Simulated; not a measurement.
# K4Na2Al2F11, a composed functional: a self-consistent calculation at fixed positions

Program: an electronic-structure code (development build), plane waves with its own PAW datasets. The cell is a crystal's, with a point defect. It was generated, and needn't be a real material.

## Input

Lengths are in Å, energies in eV and positions fractional. Keys for the starting density, mixing and convergence are left out.

```yaml
crystal:
  lattice:
    - [-4.083221, 0.010586, 4.071706]
    - [4.116483, -0.0053, 4.104968]
    - [-0.015886, 8.176294, 0.005287]
  atoms:
    - { symbol: K, position: [0.978748, 0.502255, 0.251429] }
    - { symbol: K, position: [0.505654, 0.023787, 0.738428] }
    - { symbol: K, position: [0.9905, 0.482731, 0.769932] }
    - { symbol: K, position: [0.508582, 0.980327, 0.241451] }
    - { symbol: Na, position: [0.985959, 0.023282, 0.485961] }
    - { symbol: Na, position: [0.531776, 0.540766, 0.98015] }
    - { symbol: Al, position: [0.993684, 0.00027, 0.008934] }
    - { symbol: Al, position: [0.500708, 0.514523, 0.514034] }
    - { symbol: F, position: [0.246605, 0.727583, 0.515424] }
    - { symbol: F, position: [0.78998, 0.190565, 0.022521] }
    - { symbol: F, position: [0.013864, 0.015866, 0.212871] }
    - { symbol: F, position: [0.475844, 0.480512, 0.726593] }
    - { symbol: F, position: [0.218163, 0.776749, 0.983509] }
    - { symbol: F, position: [0.704108, 0.313293, 0.497021] }
    - { symbol: F, position: [0.034448, 0.988785, 0.774442] }
    - { symbol: F, position: [0.48977, 0.494373, 0.266724] }
    - { symbol: F, position: [0.256847, 0.219112, 0.98246] }
    - { symbol: F, position: [0.294837, 0.256622, 0.483564] }
    - { symbol: F, position: [0.798487, 0.79574, 0.978798] }
kpoints:
  mp_grid: { grid: [3, 3, 3], shift: [0.0, 0.5, 0.0] }
magnetization:
  spin_polarized: false
scf:
  occupations: { method: fermi_dirac }
  lower_state_search: "off"
hamiltonian:
  pseudopotentials: { kind: paw }
  xc: { exchange: r2scan, correlation: pbesol }
basis:
  ecutwfc: 500
```

## Result

- Free energy: -19201.1999 eV per cell, -1010.5895 eV per atom (its zero depends on the PAW datasets)
- Energy extrapolated to zero smearing: -19201.1509 eV per cell
- Valence electrons: 137
- k-points at the start of the run: 14
- Spin: not polarised

Electrons near each atom are the smooth valence density's integral over a sphere (radii in Å: K 1.40, Na 1.40, Al 1.40, F 0.96). The spheres may overlap, only waves up to 11 Å⁻¹ are summed, and the values aren't ionic charges.

| Atom | Electrons |
|---|---|
| K 1 | 7.82 |
| K 2 | 7.85 |
| K 3 | 7.83 |
| K 4 | 7.83 |
| Na 5 | 8.37 |
| Na 6 | 8.47 |
| Al 7 | 5.90 |
| Al 8 | 4.02 |
| F 9 | 6.76 |
| F 10 | 6.88 |
| F 11 | 6.86 |
| F 12 | 6.83 |
| F 13 | 6.81 |
| F 14 | 6.85 |
| F 15 | 6.79 |
| F 16 | 6.75 |
| F 17 | 6.77 |
| F 18 | 6.79 |
| F 19 | 6.88 |

Long-wave Fourier components of the smooth valence density, as its integral over the cell times exp(-iG·r), in electrons:

| h k l | d, Å | Re | Im |
|---|---|---|---|
| 0 0 1 | 8.176 | 8.34 | 1.65 |
| 0 1 0 | 5.813 | 3.08 | -7.04 |
| 1 0 0 | 5.766 | 0.98 | -6.25 |
| 0 1 -1 | 4.742 | 2.31 | 10.4 |
| 0 1 1 | 4.734 | -0.24 | 7.87 |
| 1 0 1 | 4.721 | 3.98 | 5.40 |
| 1 0 -1 | 4.704 | -2.88 | 7.85 |
| 1 -1 0 | 4.100 | 13.0 | -4.20 |
| 1 1 0 | 4.088 | 23.1 | 1.21 |
| 0 0 2 | 4.088 | 10.7 | 4.34 |
| 1 -1 1 | 3.671 | 9.51 | 3.51 |
| 1 -1 -1 | 3.659 | 3.41 | 2.47 |
| 1 1 1 | 3.659 | -7.83 | -2.48 |
| 1 1 -1 | 3.655 | -3.28 | -2.01 |

This state isn't known to be the ground state.
